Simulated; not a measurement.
# Pd2NdSi2, r2SCAN: a self-consistent calculation at fixed positions

Program: an electronic-structure code (development build), plane waves with its own PAW datasets. The cell is a known structure type with other elements put in, at an estimated volume. It was generated, and needn't be a real material.

## Input

Lengths are in Å, energies in eV and positions fractional. Keys for the starting density, mixing and convergence are left out.

```yaml
crystal:
  lattice:
    - [0.0, 4.031168, 0.0]
    - [4.031168, 0.0, 0.0]
    - [2.015584, 2.015584, -5.292226]
  atoms:
    - { symbol: Pd, position: [0.75, 0.25, 0.5] }
    - { symbol: Pd, position: [0.25, 0.75, 0.5] }
    - { symbol: Nd, position: [0.0, 0.0, 0.0] }
    - { symbol: Si, position: [0.378, 0.378, 0.244] }
    - { symbol: Si, position: [0.622, 0.622, 0.756] }
kpoints:
  mp_grid: { grid: [5, 5, 4], shift: [0.5, 0.5, 0.0] }
magnetization:
  spin_polarized: false
scf:
  occupations: { method: fermi_dirac }
  lower_state_search: standard
hamiltonian:
  pseudopotentials: { kind: paw }
  xc: r2scan
basis:
  ecutwfc: 500
```

## Result

- Free energy: -22596.5481 eV per cell, -4519.3096 eV per atom (its zero depends on the PAW datasets)
- Energy extrapolated to zero smearing: -22596.3488 eV per cell
- Valence electrons: 58
- k-points at the start of the run: 33
- Spin: not polarised

Electrons near each atom are the smooth valence density's integral over a sphere (radii in Å: Pd 1.40, Nd 1.40, Si 1.40). The spheres may overlap, only waves up to 11 Å⁻¹ are summed, and the values aren't ionic charges.

| Atom | Electrons |
|---|---|
| Pd 1 | 17.65 |
| Pd 2 | 17.65 |
| Nd 3 | 11.52 |
| Si 4 | 3.70 |
| Si 5 | 3.70 |

Long-wave Fourier components of the smooth valence density, as its integral over the cell times exp(-iG·r), in electrons:

| h k l | d, Å | Re | Im |
|---|---|---|---|
| 0 0 1 | 5.292 | -20.2 | 0.00 |
| 0 1 0 | 3.767 | 5.74 | 0.00 |
| 0 1 1 | 3.767 | 5.74 | 0.00 |
| 1 0 0 | 3.767 | 5.74 | 0.00 |
| 1 0 1 | 3.767 | 5.74 | 0.00 |
| 1 1 1 | 2.850 | -14.6 | 0.00 |
| 1 -1 0 | 2.850 | -14.5 | 0.00 |
| 0 1 2 | 2.655 | 6.40 | 0.00 |
| 0 1 -1 | 2.655 | 6.40 | 0.00 |
| 1 0 2 | 2.655 | 6.40 | 0.00 |
| 1 0 -1 | 2.655 | 6.40 | 0.00 |
| 0 0 2 | 2.646 | 24.8 | 0.00 |
| 1 1 0 | 2.510 | 24.8 | 0.00 |
| 1 1 2 | 2.510 | 24.8 | 0.00 |

This state isn't known to be the ground state.
